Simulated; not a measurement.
# OH, r2SCAN: a self-consistent calculation at fixed positions

Program: an electronic-structure code (development build), plane waves with its own PAW datasets. The system is an isolated atom, molecule or cluster in a periodic box.

## Input

Lengths are in Å, energies in eV and positions fractional. Keys for the starting density, mixing and convergence are left out.

```yaml
crystal:
  lattice:
    - [8.348122, 0.0, 0.0]
    - [0.0, 9.013211, 0.0]
    - [0.0, 0.0, 8.186501]
  atoms:
    - { symbol: O, position: [0.483371204, 0.538385174, 0.531730721], spin: 1.0 }
    - { symbol: H, position: [0.516628796, 0.461614826, 0.468269279] }
kpoints:
  mp_grid: { grid: [1, 1, 1], shift: [0.0, 0.0, 0.0] }
magnetization:
  spin_polarized: true
scf:
  occupations: { method: fermi_dirac }
hamiltonian:
  pseudopotentials: { kind: paw }
  xc: r2scan
basis:
  ecutwfc: 500
```

## Result

- Free energy: -581.3600 eV per cell, -290.6800 eV per atom (its zero depends on the PAW datasets)
- Energy extrapolated to zero smearing: -581.3600 eV per cell
- Valence electrons: 7
- k-points at the start of the run: 1
- Spin: collinear
- Total spin moment of the cell: about 1.0 μB

Electrons near each atom are the smooth valence density's integral over a sphere (radii in Å: O 0.95, H 0.66). The spheres may overlap, only waves up to 11 Å⁻¹ are summed, and the values aren't ionic charges. The spin moments are the program's own, from other spheres that don't overlap.

| Atom | Electrons | Spin moment, μB |
|---|---|---|
| O 1 | 5.57 | 0.28 |
| H 2 | 1.22 | -0.01 |

Long-wave Fourier components of the smooth valence density, as its integral over the cell times exp(-iG·r), in electrons:

| h k l | d, Å | Re | Im |
|---|---|---|---|
| 0 1 0 | 9.013 | -6.50 | 1.31 |
| 1 0 0 | 8.348 | -6.65 | -0.57 |
| 0 0 1 | 8.187 | -6.50 | 1.07 |
| 1 1 0 | 6.125 | 6.34 | -0.71 |
| 1 -1 0 | 6.125 | 6.03 | 1.77 |
| 0 1 1 | 6.060 | 5.78 | -2.22 |
| 0 1 -1 | 6.060 | 6.30 | -0.21 |
| 1 0 1 | 5.845 | 6.34 | -0.49 |
| 1 0 -1 | 5.845 | 6.02 | 1.54 |
| 1 1 1 | 4.904 | -5.80 | 1.65 |
| 1 1 -1 | 4.904 | -6.00 | -0.31 |
| 1 -1 1 | 4.904 | -6.00 | -0.72 |
| 1 -1 -1 | 4.904 | -5.21 | -2.57 |
| 0 2 0 | 4.507 | 5.22 | -2.22 |

This state isn't known to be the ground state.
